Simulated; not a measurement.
# Br4PdNa2, PBE: a self-consistent calculation at fixed positions

Program: an electronic-structure code (development build), plane waves with its own PAW datasets. The cell is a known structure type with other elements put in, then strained and with its atoms displaced. It was generated, and needn't be a real material.

## Input

Lengths are in Å, energies in eV and positions fractional. Keys for the starting density, mixing and convergence are left out.

```yaml
crystal:
  lattice:
    - [6.891294, 0.067464, 0.039978]
    - [0.067464, 7.063303, 0.094033]
    - [0.023251, 0.054689, 3.90436]
  atoms:
    - { symbol: Br, position: [0.222053, 0.23095, 0.983888] }
    - { symbol: Br, position: [0.772437, 0.214747, 0.987952] }
    - { symbol: Br, position: [0.768577, 0.761206, 0.012991] }
    - { symbol: Br, position: [0.219545, 0.763978, 0.006303] }
    - { symbol: Pd, position: [0.004542, 0.000157, 0.010837] }
    - { symbol: Na, position: [0.505311, 0.986486, 0.494784] }
    - { symbol: Na, position: [0.999445, 0.504192, 0.470596] }
kpoints:
  mp_grid: { grid: [3, 3, 5], shift: [0.5, 0.5, 0.5] }
magnetization:
  spin_polarized: false
scf:
  occupations: { method: gaussian, width: 0.0979 }
  lower_state_search: "off"
hamiltonian:
  pseudopotentials: { kind: paw }
  xc: pbe
basis:
  ecutwfc: 420
```

## Result

- Free energy: -21084.0509 eV per cell, -3012.0073 eV per atom (its zero depends on the PAW datasets)
- Energy extrapolated to zero smearing: -21084.0509 eV per cell
- Valence electrons: 64
- k-points at the start of the run: 23
- Spin: not polarised

Electrons near each atom are the smooth valence density's integral over a sphere (radii in Å: Br 1.40, Pd 1.40, Na 1.40). The spheres may overlap, only waves up to 11 Å⁻¹ are summed, and the values aren't ionic charges.

| Atom | Electrons |
|---|---|
| Br 1 | 6.30 |
| Br 2 | 6.38 |
| Br 3 | 6.21 |
| Br 4 | 6.35 |
| Pd 5 | 18.00 |
| Na 6 | 8.16 |
| Na 7 | 8.18 |

Long-wave Fourier components of the smooth valence density, as its integral over the cell times exp(-iG·r), in electrons:

| h k l | d, Å | Re | Im |
|---|---|---|---|
| 0 1 0 | 7.060 | 19.4 | 1.06 |
| 1 0 0 | 6.890 | 20.1 | -0.06 |
| 1 1 0 | 4.979 | -0.07 | -0.27 |
| 1 -1 0 | 4.885 | 0.15 | 0.72 |
| 0 0 1 | 3.903 | 15.8 | -2.29 |
| 0 2 0 | 3.530 | 12.6 | -0.53 |
| 0 1 1 | 3.456 | 15.5 | -0.40 |
| 2 0 0 | 3.445 | 13.0 | -1.92 |
| 1 0 1 | 3.413 | 15.1 | -2.42 |
| 1 0 -1 | 3.380 | 14.6 | 1.31 |
| 0 1 -1 | 3.377 | 13.1 | -0.94 |
| 1 2 0 | 3.166 | 11.0 | -1.64 |
| 2 1 0 | 3.120 | 10.7 | -0.52 |
| 1 -2 0 | 3.118 | 9.61 | 1.75 |

This state isn't known to be the ground state.
